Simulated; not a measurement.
# Cl8Pa2, r2SCAN: a self-consistent calculation at fixed positions

Program: an electronic-structure code (development build), plane waves with its own PAW datasets. The cell is a known structure type with other elements put in, then strained and with its atoms displaced. It was generated, and needn't be a real material.

## Input

Lengths are in Å, energies in eV and positions fractional. Keys for the starting density, mixing and convergence are left out.

```yaml
crystal:
  lattice:
    - [-4.225776, 4.147583, 3.902396]
    - [4.01777, -3.982052, 3.488158]
    - [4.546814, 4.303089, -3.718829]
  atoms:
    - { symbol: Cl, position: [0.356756, 0.758292, 0.568867] }
    - { symbol: Cl, position: [0.817994, 0.762701, 0.464911] }
    - { symbol: Cl, position: [0.74196, 0.795454, 0.936843] }
    - { symbol: Cl, position: [0.826512, 0.363443, 0.060613] }
    - { symbol: Cl, position: [0.629379, 0.203978, 0.425568] }
    - { symbol: Cl, position: [0.216273, 0.636355, 0.979218] }
    - { symbol: Cl, position: [0.252493, 0.182117, 0.059475] }
    - { symbol: Cl, position: [0.186182, 0.23879, 0.517232] }
    - { symbol: Pa, position: [0.112135, 0.895523, 0.245717] }
    - { symbol: Pa, position: [0.844349, 0.103309, 0.752185] }
kpoints:
  mp_grid: { grid: [3, 4, 3], shift: [0.5, 0.5, 0.0] }
magnetization:
  spin_polarized: false
scf:
  occupations: { method: cold, width: 0.1789 }
  lower_state_search: "off"
hamiltonian:
  pseudopotentials: { kind: paw }
  xc: r2scan
basis:
  ecutwfc: 500
```

## Result

- Free energy: -36003.1316 eV per cell, -3600.3132 eV per atom (its zero depends on the PAW datasets)
- Energy extrapolated to zero smearing: -36003.0946 eV per cell
- Valence electrons: 82
- k-points at the start of the run: 18
- Spin: not polarised

Electrons near each atom are the smooth valence density's integral over a sphere (radii in Å: Cl 1.28, Pa 1.40). The spheres may overlap, only waves up to 11 Å⁻¹ are summed, and the values aren't ionic charges.

| Atom | Electrons |
|---|---|
| Cl 1 | 6.23 |
| Cl 2 | 6.30 |
| Cl 3 | 6.35 |
| Cl 4 | 6.32 |
| Cl 5 | 6.24 |
| Cl 6 | 6.25 |
| Cl 7 | 6.30 |
| Cl 8 | 6.38 |
| Pa 9 | 9.73 |
| Pa 10 | 9.63 |

Long-wave Fourier components of the smooth valence density, as its integral over the cell times exp(-iG·r), in electrons:

| h k l | d, Å | Re | Im |
|---|---|---|---|
| 0 0 1 | 6.242 | 0.40 | -2.20 |
| 1 -1 0 | 5.777 | 2.34 | 1.74 |
| 1 0 -1 | 5.747 | 15.8 | 2.27 |
| 1 0 0 | 5.685 | 12.7 | 0.69 |
| 0 1 0 | 5.428 | 13.6 | 0.63 |
| 0 1 -1 | 5.424 | -7.40 | 0.31 |
| 1 -1 -1 | 4.268 | 17.4 | 1.08 |
| 1 -1 1 | 4.213 | -21.0 | -0.63 |
| 1 1 -1 | 3.688 | 1.16 | -1.88 |
| 1 0 -2 | 3.515 | 4.11 | -1.81 |
| 1 0 1 | 3.472 | -1.58 | -2.21 |
| 0 1 1 | 3.426 | -4.06 | 0.28 |
| 0 1 -2 | 3.423 | -5.91 | -0.84 |
| 2 -1 -1 | 3.400 | -2.61 | 2.69 |

This state isn't known to be the ground state.
